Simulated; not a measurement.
# Si2Al2Pr, PBE: a self-consistent calculation at fixed positions

Program: an electronic-structure code (development build), plane waves with its own PAW datasets. The cell is a known structure type with other elements put in, then strained and with its atoms displaced. It was generated, and needn't be a real material.

## Input

Lengths are in Å, energies in eV and positions fractional. Keys for the starting density, mixing and convergence are left out.

```yaml
crystal:
  lattice:
    - [2.081577, 3.767991, -0.073803]
    - [-2.079796, 3.766962, 0.006441]
    - [-0.130964, -0.063474, 6.981209]
  atoms:
    - { symbol: Si, position: [0.240695, 0.383991, 0.246225] }
    - { symbol: Si, position: [0.584911, 0.703677, 0.708302] }
    - { symbol: Al, position: [0.25467, 0.333899, 0.614543] }
    - { symbol: Al, position: [0.613191, 0.665239, 0.314519] }
    - { symbol: Pr, position: [0.962478, 0.003535, 0.022186] }
kpoints:
  mp_grid: { grid: [5, 5, 3], shift: [0.5, 0.0, 0.5] }
magnetization:
  spin_polarized: false
scf:
  occupations: { method: fermi_dirac }
  lower_state_search: "off"
hamiltonian:
  pseudopotentials: { kind: paw }
  xc: pbe
basis:
  ecutwfc: 420
```

## Result

- Free energy: -9281.8336 eV per cell, -1856.3667 eV per atom (its zero depends on the PAW datasets)
- Energy extrapolated to zero smearing: -9281.6024 eV per cell
- Valence electrons: 27
- k-points at the start of the run: 38
- Spin: not polarised

Electrons near each atom are the smooth valence density's integral over a sphere (radii in Å: Si 1.40, Al 1.40, Pr 1.40). The spheres may overlap, only waves up to 11 Å⁻¹ are summed, and the values aren't ionic charges.

| Atom | Electrons |
|---|---|
| Si 1 | 3.60 |
| Si 2 | 3.33 |
| Al 3 | 2.09 |
| Al 4 | 2.18 |
| Pr 5 | 10.47 |

Long-wave Fourier components of the smooth valence density, as its integral over the cell times exp(-iG·r), in electrons:

| h k l | d, Å | Re | Im |
|---|---|---|---|
| 0 0 1 | 6.976 | 7.44 | -2.22 |
| 1 1 0 | 3.767 | 4.37 | 0.59 |
| 0 1 0 | 3.641 | 4.33 | 0.40 |
| 1 0 0 | 3.641 | 4.79 | 0.45 |
| 0 0 2 | 3.488 | 3.02 | -3.09 |
| 1 1 -1 | 3.340 | 5.09 | 2.21 |
| 1 1 1 | 3.290 | 8.26 | 1.17 |
| 1 0 -1 | 3.285 | 7.60 | 3.25 |
| 0 1 1 | 3.261 | 5.30 | -0.38 |
| 0 1 -1 | 3.196 | 7.59 | -0.14 |
| 1 0 1 | 3.174 | 5.28 | -0.13 |
| 1 1 -2 | 2.583 | 4.56 | 2.08 |
| 1 0 -2 | 2.573 | 4.41 | 2.25 |
| 0 1 2 | 2.550 | 4.82 | -1.40 |

This state isn't known to be the ground state.
